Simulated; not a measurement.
# Tm2P2, PBE: a self-consistent calculation at fixed positions

Program: an electronic-structure code (development build), plane waves with its own PAW datasets. The cell is a known structure type with other elements put in, at an estimated volume. It was generated, and needn't be a real material.

## Input

Lengths are in Å, energies in eV and positions fractional. Keys for the starting density, mixing and convergence are left out.

```yaml
crystal:
  lattice:
    - [5.45110369, 2.72555185, 2.72555185]
    - [2.72555185, 5.45110369, 2.72555185]
    - [2.72555185, 2.72555185, 5.45110369]
  atoms:
    - { symbol: Tm, position: [0.0, 0.0, 0.0], spin: 2.0 }
    - { symbol: Tm, position: [0.5, 0.5, 0.5], spin: -2.0 }
    - { symbol: P, position: [0.25, 0.25, 0.25] }
    - { symbol: P, position: [0.75, 0.75, 0.75] }
kpoints:
  mp_grid: { grid: [6, 6, 6], shift: [0.5, 0.5, 0.5] }
magnetization:
  spin_polarized: true
scf:
  occupations: { method: fermi_dirac, width: 0.0137 }
hamiltonian:
  pseudopotentials: { kind: paw }
  xc: pbe
basis:
  ecutwfc: 420
```

## Result

- Free energy: -27339.5133 eV per cell, -6834.8783 eV per atom (its zero depends on the PAW datasets)
- Energy extrapolated to zero smearing: -27339.5107 eV per cell
- Valence electrons: 56
- k-points at the start of the run: 28
- Spin: collinear
- Total spin moment of the cell: about 0.0 μB

Electrons near each atom are the smooth valence density's integral over a sphere (radii in Å: Tm 1.40, P 1.39). The spheres may overlap, only waves up to 11 Å⁻¹ are summed, and the values aren't ionic charges. The spin moments are the program's own, from other spheres that don't overlap.

| Atom | Electrons | Spin moment, μB |
|---|---|---|
| Tm 1 | 21.02 | 1.56 |
| Tm 2 | 21.02 | -1.56 |
| P 3 | 4.67 | 0.00 |
| P 4 | 4.67 | 0.00 |

Long-wave Fourier components of the smooth valence density, as its integral over the cell times exp(-iG·r), in electrons:

| h k l | d, Å | Re | Im |
|---|---|---|---|
| 2 2 2 | 3.147 | 28.2 | 0.00 |
| 0 1 1 | 3.147 | 28.2 | 0.00 |
| 1 0 1 | 3.147 | 28.2 | 0.00 |
| 1 1 0 | 3.147 | 28.2 | 0.00 |
| 2 1 1 | 2.726 | 32.4 | 0.00 |
| 1 1 2 | 2.726 | 32.4 | 0.00 |
| 1 2 1 | 2.726 | 32.4 | 0.00 |
| 3 3 2 | 1.927 | 22.6 | 0.00 |
| 2 3 3 | 1.927 | 22.6 | 0.00 |
| 3 2 3 | 1.927 | 22.6 | 0.00 |
| 1 0 -1 | 1.927 | 22.6 | 0.00 |
| 1 -1 0 | 1.927 | 22.6 | 0.00 |
| 0 1 -1 | 1.927 | 22.6 | 0.00 |
| 4 3 3 | 1.644 | 18.7 | 0.00 |

This state isn't known to be the ground state. An open f shell has many self-consistent states, and a run often ends in a higher one.
